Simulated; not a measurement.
# Sb4Nd2Ni4, PBE +U: a self-consistent calculation at fixed positions

Program: an electronic-structure code (development build), plane waves with its own PAW datasets. The cell matches entry 1538980 of the Crystallography Open Database, at 0.960 times its volume per atom.

## Input

Lengths are in Å, energies in eV and positions fractional. Keys for the starting density, mixing and convergence are left out.

```yaml
crystal:
  lattice:
    - [0.0, 0.0, 9.7725375]
    - [4.23756169, 0.0, 0.0]
    - [0.0, 4.23756169, 0.0]
  atoms:
    - { symbol: Sb, position: [0.375, 0.0, 0.0] }
    - { symbol: Sb, position: [0.875, 0.5, 0.5] }
    - { symbol: Sb, position: [0.125, 0.5, 0.5] }
    - { symbol: Sb, position: [0.625, 0.0, 0.0] }
    - { symbol: Nd, position: [0.0, 0.0, 0.0] }
    - { symbol: Nd, position: [0.5, 0.5, 0.5] }
    - { symbol: Ni, position: [0.25, 0.0, 0.5] }
    - { symbol: Ni, position: [0.75, 0.5, 0.0] }
    - { symbol: Ni, position: [0.25, 0.5, 0.0] }
    - { symbol: Ni, position: [0.75, 0.0, 0.5] }
kpoints:
  mp_grid: { grid: [2, 4, 4], shift: [0.5, 0.0, 0.0] }
magnetization:
  spin_polarized: true
scf:
  occupations: { method: fermi_dirac }
hamiltonian:
  pseudopotentials: { kind: paw }
  xc: pbe
  hubbard:
    projectors: all-electron-ortho-atomic
    sites: [{ species: Ni, l: d, u_eff: 6.88 }]
basis:
  ecutwfc: 420
```

## Result

- Free energy: -63951.2190 eV per cell, -6395.1219 eV per atom (its zero depends on the PAW datasets)
- Energy extrapolated to zero smearing: -63951.1045 eV per cell
- Valence electrons: 160
- k-points at the start of the run: 16 (the crystal's symmetry wasn't imposed)
- Spin: collinear
- Total spin moment of the cell: about 0.0 μB

Electrons near each atom are the smooth valence density's integral over a sphere (radii in Å: Sb 1.40, Nd 1.40, Ni 1.38). The spheres may overlap, only waves up to 11 Å⁻¹ are summed, and the values aren't ionic charges. The spin moments are the program's own, from other spheres that don't overlap.

| Atom | Electrons | Spin moment, μB |
|---|---|---|
| Sb 1 | 13.65 | -0.01 |
| Sb 2 | 13.65 | 0.01 |
| Sb 3 | 13.65 | 0.01 |
| Sb 4 | 13.65 | -0.01 |
| Nd 5 | 11.63 | -3.23 |
| Nd 6 | 11.63 | 3.23 |
| Ni 7 | 18.16 | 0.00 |
| Ni 8 | 18.16 | 0.00 |
| Ni 9 | 18.16 | 0.00 |
| Ni 10 | 18.16 | 0.00 |

Long-wave Fourier components of the smooth valence density, as its integral over the cell times exp(-iG·r), in electrons:

| h k l | d, Å | Re | Im |
|---|---|---|---|
| 2 0 0 | 4.886 | -44.3 | 0.00 |
| 1 0 1 | 3.888 | -12.9 | 0.00 |
| 1 0 -1 | 3.888 | -12.9 | 0.00 |
| 1 1 0 | 3.888 | -12.9 | 0.00 |
| 1 -1 0 | 3.888 | -12.9 | 0.00 |
| 0 1 1 | 2.996 | -6.63 | 0.00 |
| 0 1 -1 | 2.996 | -6.63 | 0.00 |
| 3 0 1 | 2.583 | 32.5 | 0.00 |
| 3 0 -1 | 2.583 | 32.5 | 0.00 |
| 3 1 0 | 2.583 | 32.5 | 0.00 |
| 3 -1 0 | 2.583 | 32.5 | 0.00 |
| 2 1 1 | 2.554 | 60.9 | 0.00 |
| 2 1 -1 | 2.554 | 60.9 | 0.00 |
| 2 -1 1 | 2.554 | 60.9 | 0.00 |

This state isn't known to be the ground state. An open f shell has many self-consistent states, and a run often ends in a higher one.
